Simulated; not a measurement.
# Li6KAgCs2, a composed functional: a self-consistent calculation at fixed positions

Program: an electronic-structure code (development build), plane waves with its own PAW datasets. The cell is a known structure type with other elements put in, at an estimated volume. It was generated, and needn't be a real material.

## Input

Lengths are in Å, energies in eV and positions fractional. Keys for the starting density, mixing and convergence are left out.

```yaml
crystal:
  lattice:
    - [0.0, 4.643831, 4.643831]
    - [4.643831, 0.0, 4.643831]
    - [4.643831, 4.643831, 0.0]
  atoms:
    - { symbol: Li, position: [0.77, 0.23, 0.23] }
    - { symbol: Li, position: [0.23, 0.77, 0.23] }
    - { symbol: Li, position: [0.23, 0.77, 0.77] }
    - { symbol: Li, position: [0.77, 0.23, 0.77] }
    - { symbol: Li, position: [0.23, 0.23, 0.77] }
    - { symbol: Li, position: [0.77, 0.77, 0.23] }
    - { symbol: K, position: [0.5, 0.5, 0.5] }
    - { symbol: Ag, position: [0.0, 0.0, 0.0] }
    - { symbol: Cs, position: [0.25, 0.25, 0.25] }
    - { symbol: Cs, position: [0.75, 0.75, 0.75] }
kpoints:
  mp_grid: { grid: [4, 4, 4], shift: [0.0, 0.0, 0.0] }
magnetization:
  spin_polarized: false
scf:
  occupations: { method: fermi_dirac }
  lower_state_search: "off"
hamiltonian:
  pseudopotentials: { kind: paw }
  xc: { exchange: r2scan, correlation: pbesol }
basis:
  ecutwfc: 500
```

## Result

- Free energy: -21772.1278 eV per cell, -2177.2128 eV per atom (its zero depends on the PAW datasets)
- Energy extrapolated to zero smearing: -21772.0665 eV per cell
- Valence electrons: 64
- k-points at the start of the run: 8
- Spin: not polarised

Electrons near each atom are the smooth valence density's integral over a sphere (radii in Å: Li 1.40, K 1.40, Ag 1.40, Cs 1.40). The spheres may overlap, only waves up to 11 Å⁻¹ are summed, and the values aren't ionic charges.

| Atom | Electrons |
|---|---|
| Li 1 | 3.13 |
| Li 2 | 3.13 |
| Li 3 | 3.13 |
| Li 4 | 3.13 |
| Li 5 | 3.13 |
| Li 6 | 3.13 |
| K 7 | 8.06 |
| Ag 8 | 18.53 |
| Cs 9 | 6.75 |
| Cs 10 | 6.75 |

Long-wave Fourier components of the smooth valence density, as its integral over the cell times exp(-iG·r), in electrons:

| h k l | d, Å | Re | Im |
|---|---|---|---|
| 0 0 1 | 5.362 | 11.6 | 0.00 |
| 0 1 0 | 5.362 | 11.6 | 0.00 |
| 1 0 0 | 5.362 | 11.6 | 0.00 |
| 1 1 1 | 5.362 | 11.6 | 0.00 |
| 0 1 1 | 4.644 | 16.5 | 0.00 |
| 1 0 1 | 4.644 | 16.5 | 0.00 |
| 1 1 0 | 4.644 | 16.5 | 0.00 |
| 0 1 -1 | 3.284 | 22.2 | 0.00 |
| 1 0 -1 | 3.284 | 22.2 | 0.00 |
| 1 1 2 | 3.284 | 22.2 | 0.00 |
| 1 -1 0 | 3.284 | 22.2 | 0.00 |
| 1 2 1 | 3.284 | 22.2 | 0.00 |
| 2 1 1 | 3.284 | 22.2 | 0.00 |
| 0 1 2 | 2.800 | 6.71 | 0.00 |

This state isn't known to be the ground state.
